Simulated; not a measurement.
# Ho2Au2Ge2, r2SCAN: a self-consistent calculation at fixed positions

Program: an electronic-structure code (development build), plane waves with its own PAW datasets. The cell matches entry 1510163 of the Crystallography Open Database, at 0.988 times its volume per atom.

## Input

Lengths are in Å, energies in eV and positions fractional. Keys for the starting density, mixing and convergence are left out.

```yaml
crystal:
  lattice:
    - [4.38306534, 0.0, 0.0]
    - [-2.19153267, 3.79584812, 0.0]
    - [0.0, 0.0, 7.2031262]
  atoms:
    - { symbol: Ho, position: [0.0, 0.0, 0.9628] }
    - { symbol: Ho, position: [0.0, 0.0, 0.4628] }
    - { symbol: Au, position: [0.3333, 0.6667, 0.25] }
    - { symbol: Au, position: [0.6666, 0.3333, 0.75] }
    - { symbol: Ge, position: [0.3333, 0.6667, 0.6705] }
    - { symbol: Ge, position: [0.6666, 0.3333, 0.1705] }
kpoints:
  mp_grid: { grid: [5, 5, 3], shift: [0.0, 0.0, 0.5] }
magnetization:
  spin_polarized: false
scf:
  occupations: { method: fermi_dirac }
  lower_state_search: standard
hamiltonian:
  pseudopotentials: { kind: paw }
  xc: r2scan
basis:
  ecutwfc: 500
```

## Result

- Free energy: -57593.8291 eV per cell, -9598.9715 eV per atom (its zero depends on the PAW datasets)
- Energy extrapolated to zero smearing: -57593.4575 eV per cell
- Valence electrons: 108
- k-points at the start of the run: 24
- Spin: not polarised

Electrons near each atom are the smooth valence density's integral over a sphere (radii in Å: Ho 1.40, Au 1.40, Ge 1.40). The spheres may overlap, only waves up to 11 Å⁻¹ are summed, and the values aren't ionic charges.

| Atom | Electrons |
|---|---|
| Ho 1 | 18.95 |
| Ho 2 | 18.95 |
| Au 3 | 18.12 |
| Au 4 | 18.12 |
| Ge 5 | 13.19 |
| Ge 6 | 13.19 |

Long-wave Fourier components of the smooth valence density, as its integral over the cell times exp(-iG·r), in electrons:

| h k l | d, Å | Re | Im |
|---|---|---|---|
| 0 1 0 | 3.796 | 6.19 | 0.00 |
| 1 0 0 | 3.796 | 6.18 | -0.01 |
| 1 -1 0 | 3.796 | 6.18 | -0.01 |
| 0 0 2 | 3.602 | -11.4 | -4.31 |
| 0 1 1 | 3.358 | 6.59 | -8.60 |
| 0 1 -1 | 3.358 | -6.59 | -8.60 |
| 1 0 1 | 3.358 | -6.59 | 8.60 |
| 1 0 -1 | 3.358 | 6.59 | 8.60 |
| 1 -1 1 | 3.358 | 6.59 | -8.60 |
| 1 -1 -1 | 3.358 | -6.59 | -8.60 |
| 0 1 2 | 2.613 | 36.8 | 18.5 |
| 0 1 -2 | 2.613 | 36.8 | -18.5 |
| 1 0 2 | 2.613 | 36.8 | 18.5 |
| 1 0 -2 | 2.613 | 36.8 | -18.5 |

This state isn't known to be the ground state.
